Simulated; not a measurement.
# CaF2, PBE: a self-consistent calculation at fixed positions

Program: an electronic-structure code (development build), plane waves with its own PAW datasets. The cell is strained, with displaced atoms. It was generated, and needn't be a real material.

## Input

Lengths are in Å, energies in eV and positions fractional. Keys for the starting density, mixing and convergence are left out.

```yaml
crystal:
  lattice:
    - [-0.030509, 2.812213, 2.769977]
    - [2.735382, -0.050827, 2.790295]
    - [2.65804, 2.75519, 0.026515]
  atoms:
    - { symbol: Ca, position: [0.012623, 0.004839, 0.960879] }
    - { symbol: F, position: [0.236913, 0.268524, 0.284911] }
    - { symbol: F, position: [0.755348, 0.750245, 0.747146] }
kpoints:
  mp_grid: { grid: [6, 6, 6], shift: [0.5, 0.0, 0.0] }
magnetization:
  spin_polarized: false
scf:
  occupations: { method: fermi_dirac }
  lower_state_search: "off"
hamiltonian:
  pseudopotentials: { kind: paw }
  xc: pbe
basis:
  ecutwfc: 420
```

## Result

- Free energy: -3439.6438 eV per cell, -1146.5479 eV per atom (its zero depends on the PAW datasets)
- Energy extrapolated to zero smearing: -3439.6438 eV per cell
- Valence electrons: 24
- k-points at the start of the run: 108
- Spin: not polarised

Electrons near each atom are the smooth valence density's integral over a sphere (radii in Å: Ca 1.40, F 0.96). The spheres may overlap, only waves up to 11 Å⁻¹ are summed, and the values aren't ionic charges.

| Atom | Electrons |
|---|---|
| Ca 1 | 8.54 |
| F 2 | 6.74 |
| F 3 | 6.73 |

Long-wave Fourier components of the smooth valence density, as its integral over the cell times exp(-iG·r), in electrons:

| h k l | d, Å | Re | Im |
|---|---|---|---|
| 0 1 0 | 3.247 | 5.36 | -0.14 |
| 1 0 0 | 3.214 | 6.62 | -0.45 |
| 1 1 1 | 3.167 | 7.19 | 0.61 |
| 0 0 1 | 3.126 | 4.33 | 1.54 |
| 1 0 1 | 2.808 | -5.40 | 1.71 |
| 1 1 0 | 2.767 | -5.37 | -0.21 |
| 0 1 1 | 2.710 | -5.12 | 2.76 |
| 1 -1 0 | 1.989 | 11.5 | 0.48 |
| 2 1 1 | 1.973 | 11.3 | -0.67 |
| 0 1 -1 | 1.968 | 11.2 | -0.61 |
| 1 2 1 | 1.953 | 11.0 | -1.12 |
| 1 0 -1 | 1.920 | 10.6 | -0.13 |
| 1 1 2 | 1.913 | 10.3 | -0.49 |
| 1 -1 1 | 1.705 | 2.62 | 0.52 |

This state isn't known to be the ground state.
